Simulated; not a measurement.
# Cl, a composed functional: a self-consistent calculation at fixed positions

Program: an electronic-structure code (development build), plane waves with its own PAW datasets. The system is an isolated atom, molecule or cluster in a periodic box.

## Input

Lengths are in Å, energies in eV and positions fractional. Keys for the starting density, mixing and convergence are left out.

```yaml
crystal:
  lattice:
    - [10.18967, 0.0, 0.0]
    - [0.0, 10.18967, 0.0]
    - [0.0, 0.0, 10.18967]
  atoms:
    - { symbol: Cl, position: [0.5, 0.5, 0.5], spin: 1.0 }
kpoints:
  mp_grid: { grid: [1, 1, 1], shift: [0, 0, 0] }
magnetization:
  spin_polarized: true
scf:
  occupations: { method: fermi_dirac, width: 0.0918 }
hamiltonian:
  pseudopotentials: { kind: paw }
  xc:
    exchange: pbe
    correlation: pbe
    exx: { coeff: 0.268, omega: 0.213 }
basis:
  ecutwfc: 420
```

## Result

- Free energy: -1078.8075 eV per cell, -1078.8075 eV per atom (its zero depends on the PAW datasets)
- Energy extrapolated to zero smearing: -1078.8075 eV per cell
- Valence electrons: 7
- k-points at the start of the run: 1
- Spin: collinear
- Total spin moment of the cell: about 1.0 μB

Electrons near each atom are the smooth valence density's integral over a sphere (radii in Å: Cl 1.28). The spheres may overlap, only waves up to 11 Å⁻¹ are summed, and the values aren't ionic charges. The spin moments are the program's own, from other spheres that don't overlap.

| Atom | Electrons | Spin moment, μB |
|---|---|---|
| Cl 1 | 5.83 | 1.00 |

Long-wave Fourier components of the smooth valence density, as its integral over the cell times exp(-iG·r), in electrons:

| h k l | d, Å | Re | Im |
|---|---|---|---|
| 0 0 1 | 10.190 | -6.56 | 0.00 |
| 0 1 0 | 10.190 | -6.54 | 0.00 |
| 1 0 0 | 10.190 | -6.58 | 0.00 |
| 0 1 1 | 7.205 | 6.11 | 0.00 |
| 0 1 -1 | 7.205 | 6.15 | 0.00 |
| 1 0 1 | 7.205 | 6.23 | 0.00 |
| 1 0 -1 | 7.205 | 6.10 | 0.00 |
| 1 1 0 | 7.205 | 6.12 | 0.00 |
| 1 -1 0 | 7.205 | 6.18 | 0.00 |
| 1 1 1 | 5.883 | -5.78 | 0.00 |
| 1 1 -1 | 5.883 | -5.70 | 0.00 |
| 1 -1 1 | 5.883 | -5.87 | 0.00 |
| 1 -1 -1 | 5.883 | -5.71 | 0.00 |
| 0 0 2 | 5.095 | 5.42 | 0.00 |

This state isn't known to be the ground state.
